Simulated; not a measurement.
# Tl2Na2, PBE: a self-consistent calculation at fixed positions

Program: an electronic-structure code (development build), plane waves with its own PAW datasets. The cell is strained, with displaced atoms. It was generated, and needn't be a real material.

## Input

Lengths are in Å, energies in eV and positions fractional. Keys for the starting density, mixing and convergence are left out.

```yaml
crystal:
  lattice:
    - [0.017116, 3.832132, 3.759371]
    - [3.860029, -0.006151, 3.782639]
    - [3.840731, 3.836102, 0.013146]
  atoms:
    - { symbol: Tl, position: [0.464301, 0.500486, 0.531994] }
    - { symbol: Tl, position: [0.742885, 0.745867, 0.780718] }
    - { symbol: Na, position: [0.009253, 0.985933, 0.983035] }
    - { symbol: Na, position: [0.23179, 0.23824, 0.257405] }
kpoints:
  mp_grid: { grid: [4, 4, 4], shift: [0.0, 0.0, 0.0] }
magnetization:
  spin_polarized: false
scf:
  occupations: { method: gaussian, width: 0.1081 }
  lower_state_search: "off"
hamiltonian:
  pseudopotentials: { kind: paw }
  xc: pbe
basis:
  ecutwfc: 420
```

## Result

- Free energy: -25861.4076 eV per cell, -6465.3519 eV per atom (its zero depends on the PAW datasets)
- Energy extrapolated to zero smearing: -25861.4008 eV per cell
- Valence electrons: 44
- k-points at the start of the run: 36
- Spin: not polarised

Electrons near each atom are the smooth valence density's integral over a sphere (radii in Å: Tl 1.40, Na 1.40). The spheres may overlap, only waves up to 11 Å⁻¹ are summed, and the values aren't ionic charges.

| Atom | Electrons |
|---|---|
| Tl 1 | 11.28 |
| Tl 2 | 11.28 |
| Na 3 | 8.26 |
| Na 4 | 8.26 |

Long-wave Fourier components of the smooth valence density, as its integral over the cell times exp(-iG·r), in electrons:

| h k l | d, Å | Re | Im |
|---|---|---|---|
| 0 1 0 | 4.423 | -1.70 | 2.70 |
| 1 1 1 | 4.413 | -4.27 | -1.13 |
| 0 0 1 | 4.393 | -0.34 | 4.50 |
| 1 0 0 | 4.387 | -1.30 | -0.55 |
| 0 1 1 | 3.842 | -0.20 | 0.90 |
| 1 0 1 | 3.837 | 0.10 | 1.32 |
| 1 1 0 | 3.764 | -0.06 | 0.13 |
| 1 -1 0 | 2.716 | 24.7 | 0.82 |
| 1 1 2 | 2.714 | 24.3 | -0.85 |
| 1 2 1 | 2.702 | 24.5 | 2.30 |
| 0 1 -1 | 2.691 | 24.4 | 3.14 |
| 2 1 1 | 2.684 | 24.2 | 3.09 |
| 1 0 -1 | 2.676 | 23.7 | 3.85 |
| 0 2 1 | 2.319 | -0.42 | 3.67 |

This state isn't known to be the ground state.
